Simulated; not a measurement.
# KBeH3, HSE06: a self-consistent calculation at fixed positions

Program: an electronic-structure code (development build), plane waves with its own PAW datasets. The cell is a known structure type with other elements put in, then strained and with its atoms displaced. It was generated, and needn't be a real material.

## Input

Lengths are in Å, energies in eV and positions fractional. Keys for the starting density, mixing and convergence are left out.

```yaml
crystal:
  lattice:
    - [3.65984, -0.001484, 0.001307]
    - [-0.001484, 3.660061, 0.000994]
    - [0.001307, 0.000994, 3.658875]
  atoms:
    - { symbol: K, position: [0.557137, 0.495151, 0.502666] }
    - { symbol: Be, position: [0.03482, 0.999041, 0.978775] }
    - { symbol: H, position: [0.97928, 0.003716, 0.505008] }
    - { symbol: H, position: [0.446831, 0.008549, 0.016116] }
    - { symbol: H, position: [0.016837, 0.491736, 0.018748] }
kpoints:
  mp_grid: { grid: [3, 3, 3], shift: [0, 0, 0] }
magnetization:
  spin_polarized: false
scf:
  occupations: { method: cold, width: 0.0387 }
hamiltonian:
  pseudopotentials: { kind: paw }
  xc: hse06
basis:
  ecutwfc: 420
```

## Result

The hybrid ran on the mesh above. Its free energy and density were then corrected to a 5×5×5 mesh, by adding the change that a PBE run showed between the two meshes.

- Free energy: -1679.0748 eV per cell, -335.8150 eV per atom (its zero depends on the PAW datasets)
- Valence electrons: 14
- k-points at the start of the run: 14
- Spin: not polarised

Electrons near each atom are the smooth valence density's integral over a sphere (radii in Å: K 1.40, Be 1.31, H 0.66). The spheres may overlap, only waves up to 11 Å⁻¹ are summed, and the values aren't ionic charges.

| Atom | Electrons |
|---|---|
| K 1 | 7.96 |
| Be 2 | 1.71 |
| H 3 | 0.66 |
| H 4 | 0.69 |
| H 5 | 0.66 |

Long-wave Fourier components of the smooth valence density, as its integral over the cell times exp(-iG·r), in electrons:

| h k l | d, Å | Re | Im |
|---|---|---|---|
| 0 1 0 | 3.660 | -4.33 | -0.29 |
| 1 0 0 | 3.660 | -3.95 | 1.59 |
| 0 0 1 | 3.659 | -4.34 | 0.07 |
| 1 -1 0 | 2.589 | 3.63 | -1.83 |
| 1 0 1 | 2.588 | 3.60 | -2.03 |
| 0 1 1 | 2.588 | 3.92 | 0.10 |
| 0 1 -1 | 2.587 | 3.92 | 0.04 |
| 1 1 0 | 2.587 | 3.69 | -1.63 |
| 1 0 -1 | 2.587 | 3.71 | -2.04 |
| 1 -1 1 | 2.114 | -4.50 | 1.17 |
| 1 -1 -1 | 2.113 | -4.50 | 0.76 |
| 1 1 1 | 2.113 | -4.59 | 0.99 |
| 1 1 -1 | 2.111 | -4.59 | 0.57 |
| 0 2 0 | 1.830 | 3.65 | 0.13 |

This state isn't known to be the ground state.
